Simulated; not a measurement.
# PdO3H3, r2SCAN: a self-consistent calculation at fixed positions

Program: an electronic-structure code (development build), plane waves with its own PAW datasets. The system is an isolated atom, molecule or cluster in a periodic box.

## Input

Lengths are in Å, energies in eV and positions fractional. Keys for the starting density, mixing and convergence are left out.

```yaml
crystal:
  lattice:
    - [13.668197, 0.0, 0.0]
    - [0.0, 13.557153, 0.0]
    - [0.0, 0.0, 11.695941]
  atoms:
    - { symbol: Pd, position: [0.472270546, 0.503005813, 0.550841615] }
    - { symbol: O, position: [0.36077601, 0.392140537, 0.581088373] }
    - { symbol: H, position: [0.348018016, 0.350868572, 0.515118759] }
    - { symbol: O, position: [0.435111671, 0.645737478, 0.491017954] }
    - { symbol: H, position: [0.436270835, 0.649131428, 0.406703376] }
    - { symbol: O, position: [0.621025327, 0.470880107, 0.593296624] }
    - { symbol: H, position: [0.651981984, 0.446553764, 0.524425215] }
kpoints:
  mp_grid: { grid: [1, 1, 1], shift: [0.0, 0.0, 0.0] }
magnetization:
  spin_polarized: false
scf:
  occupations: { method: fermi_dirac }
  lower_state_search: "off"
hamiltonian:
  pseudopotentials: { kind: paw }
  xc: r2scan
total_charge: -1
basis:
  ecutwfc: 500
```

## Result

- Free energy: -8736.4859 eV per cell, -1248.0694 eV per atom (its zero depends on the PAW datasets)
- Energy extrapolated to zero smearing: -8736.3495 eV per cell
- Valence electrons: 40
- k-points at the start of the run: 1
- Spin: not polarised

Electrons near each atom are the smooth valence density's integral over a sphere (radii in Å: Pd 1.40, O 0.95, H 0.66). The spheres may overlap, only waves up to 11 Å⁻¹ are summed, and the values aren't ionic charges.

| Atom | Electrons |
|---|---|
| Pd 1 | 17.00 |
| O 2 | 5.73 |
| H 3 | 1.06 |
| O 4 | 5.72 |
| H 5 | 1.02 |
| O 6 | 5.73 |
| H 7 | 1.07 |

Long-wave Fourier components of the smooth valence density, as its integral over the cell times exp(-iG·r), in electrons:

| h k l | d, Å | Re | Im |
|---|---|---|---|
| 1 0 0 | 13.668 | -33.5 | -6.39 |
| 0 1 0 | 13.557 | -34.3 | -0.05 |
| 0 0 1 | 11.696 | -35.9 | 11.5 |
| 1 1 0 | 9.625 | 28.7 | 2.33 |
| 1 -1 0 | 9.625 | 29.2 | 5.50 |
| 1 0 1 | 8.886 | 30.8 | -2.94 |
| 1 0 -1 | 8.886 | 29.7 | 15.2 |
| 0 1 1 | 8.856 | 33.9 | -11.3 |
| 0 1 -1 | 8.856 | 27.5 | 10.2 |
| 1 1 1 | 7.432 | -28.4 | 5.40 |
| 1 1 -1 | 7.432 | -23.7 | -9.33 |
| 1 -1 1 | 7.432 | -24.1 | 4.12 |
| 1 -1 -1 | 7.432 | -28.2 | -15.7 |
| 2 0 0 | 6.834 | 18.6 | 10.4 |

This state isn't known to be the ground state.
